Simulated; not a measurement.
# NaMoSe2, PBE: a self-consistent calculation at fixed positions

Program: an electronic-structure code (development build), plane waves with its own PAW datasets. The cell is a known structure type with other elements put in, then strained and with its atoms displaced. It was generated, and needn't be a real material.

## Input

Lengths are in Å, energies in eV and positions fractional. Keys for the starting density, mixing and convergence are left out.

```yaml
crystal:
  lattice:
    - [3.792678, 0.051357, 0.023007]
    - [-1.851862, 3.335615, -0.014863]
    - [-1.839752, 1.087711, 6.736138]
  atoms:
    - { symbol: Na, position: [0.498708, 0.502329, 0.498589] }
    - { symbol: Mo, position: [0.980633, 0.990312, 0.999711] }
    - { symbol: Se, position: [0.273752, 0.740362, 0.795271] }
    - { symbol: Se, position: [0.717104, 0.238987, 0.203891] }
kpoints:
  mp_grid: { grid: [5, 5, 3], shift: [0.0, 0.0, 0.5] }
magnetization:
  spin_polarized: false
scf:
  occupations: { method: fermi_dirac }
  lower_state_search: "off"
hamiltonian:
  pseudopotentials: { kind: paw }
  xc: pbe
basis:
  ecutwfc: 420
```

## Result

- Free energy: -17382.3567 eV per cell, -4345.5892 eV per atom (its zero depends on the PAW datasets)
- Energy extrapolated to zero smearing: -17382.2719 eV per cell
- Valence electrons: 55
- k-points at the start of the run: 38
- Spin: not polarised

Electrons near each atom are the smooth valence density's integral over a sphere (radii in Å: Na 1.40, Mo 1.40, Se 1.40). The spheres may overlap, only waves up to 11 Å⁻¹ are summed, and the values aren't ionic charges.

| Atom | Electrons |
|---|---|
| Na 1 | 8.27 |
| Mo 2 | 12.58 |
| Se 3 | 15.18 |
| Se 4 | 15.19 |

Long-wave Fourier components of the smooth valence density, as its integral over the cell times exp(-iG·r), in electrons:

| h k l | d, Å | Re | Im |
|---|---|---|---|
| 0 0 1 | 6.748 | 12.3 | -0.03 |
| 0 0 2 | 3.374 | -4.22 | 0.05 |
| 0 1 0 | 3.316 | 1.69 | 0.63 |
| 1 0 0 | 3.301 | -2.58 | 0.86 |
| 1 -1 -1 | 3.217 | -1.13 | 0.50 |
| 0 1 1 | 3.187 | -6.70 | -0.99 |
| 1 0 -1 | 3.163 | -7.58 | 0.39 |
| 1 -1 0 | 3.118 | -7.27 | 1.45 |
| 0 1 -1 | 2.803 | 33.5 | 1.51 |
| 1 0 1 | 2.801 | 32.1 | 1.58 |
| 1 -1 -2 | 2.729 | 32.0 | -0.34 |
| 0 1 2 | 2.583 | -10.4 | -0.35 |
| 1 0 -2 | 2.565 | -7.31 | 0.66 |
| 1 -1 1 | 2.556 | -8.41 | 0.51 |

This state isn't known to be the ground state.
